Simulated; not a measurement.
# HgGeS4Li2, PBEsol: a self-consistent calculation at fixed positions

Program: an electronic-structure code (development build), plane waves with its own PAW datasets. The cell is a known structure type with other elements put in, at an estimated volume. It was generated, and needn't be a real material.

## Input

Lengths are in Å, energies in eV and positions fractional. Keys for the starting density, mixing and convergence are left out.

```yaml
crystal:
  lattice:
    - [-3.193816, 3.193816, 3.799977]
    - [3.193816, -3.193816, 3.799977]
    - [3.193816, 3.193816, -3.799977]
  atoms:
    - { symbol: Hg, position: [0.0, 0.0, 0.0], spin: 0.125 }
    - { symbol: Ge, position: [0.5, 0.5, 0.0], spin: 0.125 }
    - { symbol: S, position: [0.4654, 0.4654, 0.606], spin: 0.125 }
    - { symbol: S, position: [0.5346, 0.1406, 0.0], spin: 0.125 }
    - { symbol: S, position: [0.8594, 0.8594, 0.394], spin: 0.125 }
    - { symbol: S, position: [0.1406, 0.5346, 0.0], spin: 0.125 }
    - { symbol: Li, position: [0.75, 0.25, 0.5], spin: 0.125 }
    - { symbol: Li, position: [0.25, 0.75, 0.5], spin: 0.125 }
kpoints:
  mp_grid: { grid: [4, 4, 4], shift: [0.0, 0.0, 0.0] }
magnetization:
  spin_polarized: true
scf:
  occupations: { method: fermi_dirac, width: 0.037 }
hamiltonian:
  pseudopotentials: { kind: paw }
  xc: pbesol
basis:
  ecutwfc: 420
total_charge: 1.0
```

## Result

- Free energy: -21877.2901 eV per cell, -2734.6613 eV per atom (its zero depends on the PAW datasets)
- Energy extrapolated to zero smearing: -21877.2748 eV per cell
- Valence electrons: 63
- k-points at the start of the run: 36 (the crystal's symmetry wasn't imposed)
- Spin: collinear
- Total spin moment of the cell: about 0.4 μB

Electrons near each atom are the smooth valence density's integral over a sphere (radii in Å: Hg 1.40, Ge 1.40, S 1.32, Li 1.40). The spheres may overlap, only waves up to 11 Å⁻¹ are summed, and the values aren't ionic charges. The spin moments are the program's own, from other spheres that don't overlap.

| Atom | Electrons | Spin moment, μB |
|---|---|---|
| Hg 1 | 18.23 | 0.01 |
| Ge 2 | 13.59 | 0.00 |
| S 3 | 5.24 | 0.06 |
| S 4 | 5.24 | 0.06 |
| S 5 | 5.24 | 0.06 |
| S 6 | 5.24 | 0.06 |
| Li 7 | 2.91 | 0.00 |
| Li 8 | 2.91 | 0.00 |

Long-wave Fourier components of the smooth valence density, as its integral over the cell times exp(-iG·r), in electrons:

| h k l | d, Å | Re | Im |
|---|---|---|---|
| 1 0 -1 | 4.890 | 1.64 | 0.00 |
| 0 1 0 | 4.890 | 1.64 | 0.00 |
| 0 1 -1 | 4.890 | 1.64 | 0.00 |
| 1 0 0 | 4.890 | 1.64 | 0.00 |
| 1 -1 0 | 4.517 | 24.6 | 0.00 |
| 0 0 1 | 4.517 | 24.6 | 0.00 |
| 1 1 -1 | 3.800 | 14.6 | 0.00 |
| 1 -1 1 | 3.194 | 17.8 | 0.00 |
| 1 -1 -1 | 3.194 | 17.8 | 0.00 |
| 0 2 -1 | 2.908 | 24.8 | -7.83 |
| 1 1 0 | 2.908 | 24.8 | 7.83 |
| 1 1 -2 | 2.908 | 24.8 | 7.83 |
| 2 0 -1 | 2.908 | 24.8 | -7.83 |
| 0 1 1 | 2.674 | 3.40 | -4.21 |

This state isn't known to be the ground state.
